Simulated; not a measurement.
# Li2GeTeO6, Hartree-Fock: a self-consistent calculation at fixed positions

Program: an electronic-structure code (development build), plane waves with its own PAW datasets. The cell matches entry 7710433 of the Crystallography Open Database, at 1.011 times its volume per atom.

## Input

Lengths are in Å, energies in eV and positions fractional. Keys for the starting density, mixing and convergence are left out.

```yaml
crystal:
  lattice:
    - [2.506957, 4.342174, 0.0]
    - [-2.506957, 4.342174, 0.0]
    - [0.0, -2.894783, 4.795463]
  atoms:
    - { symbol: Li, position: [0.30167, 0.30167, 0.90501] }
    - { symbol: Li, position: [0.03233, 0.03233, 0.09699] }
    - { symbol: Ge, position: [0.50701, 0.50701, 0.52103] }
    - { symbol: Te, position: [0.82695, 0.82695, 0.48085] }
    - { symbol: O, position: [0.873, 0.617, 0.725] }
    - { symbol: O, position: [0.235, 0.873, 0.725] }
    - { symbol: O, position: [0.617, 0.235, 0.725] }
    - { symbol: O, position: [0.103, 0.455, 0.275] }
    - { symbol: O, position: [0.717, 0.103, 0.275] }
    - { symbol: O, position: [0.455, 0.717, 0.275] }
kpoints:
  mp_grid: { grid: [3, 3, 2], shift: [0, 0, 0] }
magnetization:
  spin_polarized: false
scf:
  occupations: { method: fermi_dirac }
hamiltonian:
  pseudopotentials: { kind: paw }
  xc: hf
basis:
  ecutwfc: 420
```

## Result

The hybrid ran on the mesh above. Its free energy and density were then corrected to a 4×4×4 mesh, by adding the change that a PBE run showed between the two meshes.

- Free energy: -14938.2206 eV per cell, -1493.8221 eV per atom (its zero depends on the PAW datasets)
- Valence electrons: 72
- k-points at the start of the run: 10
- Spin: not polarised

Electrons near each atom are the smooth valence density's integral over a sphere (radii in Å: Li 1.40, Ge 1.40, Te 1.40, O 0.95). The spheres may overlap, only waves up to 11 Å⁻¹ are summed, and the values aren't ionic charges.

| Atom | Electrons |
|---|---|
| Li 1 | 3.00 |
| Li 2 | 3.06 |
| Ge 3 | 14.22 |
| Te 4 | 15.18 |
| O 5 | 5.90 |
| O 6 | 5.90 |
| O 7 | 5.90 |
| O 8 | 5.90 |
| O 9 | 5.90 |
| O 10 | 5.90 |

Long-wave Fourier components of the smooth valence density, as its integral over the cell times exp(-iG·r), in electrons:

| h k l | d, Å | Re | Im |
|---|---|---|---|
| 0 0 1 | 4.795 | -24.6 | 0.06 |
| 0 1 0 | 4.157 | -5.87 | 10.5 |
| 1 0 0 | 4.157 | -5.87 | 10.5 |
| 1 1 -1 | 4.157 | -5.87 | -10.5 |
| 0 1 -1 | 3.717 | 6.35 | -10.6 |
| 1 0 -1 | 3.717 | 6.35 | -10.6 |
| 1 1 0 | 3.717 | 6.35 | 10.6 |
| 0 1 1 | 2.770 | 6.53 | -11.0 |
| 1 0 1 | 2.770 | 6.53 | -11.0 |
| 1 1 -2 | 2.770 | 6.53 | 11.0 |
| 1 2 -1 | 2.507 | 8.17 | 0.09 |
| 1 -1 0 | 2.507 | 8.17 | 0.09 |
| 2 1 -1 | 2.507 | 8.17 | -0.09 |
| 0 1 -2 | 2.398 | -3.21 | 3.83 |

This state isn't known to be the ground state.
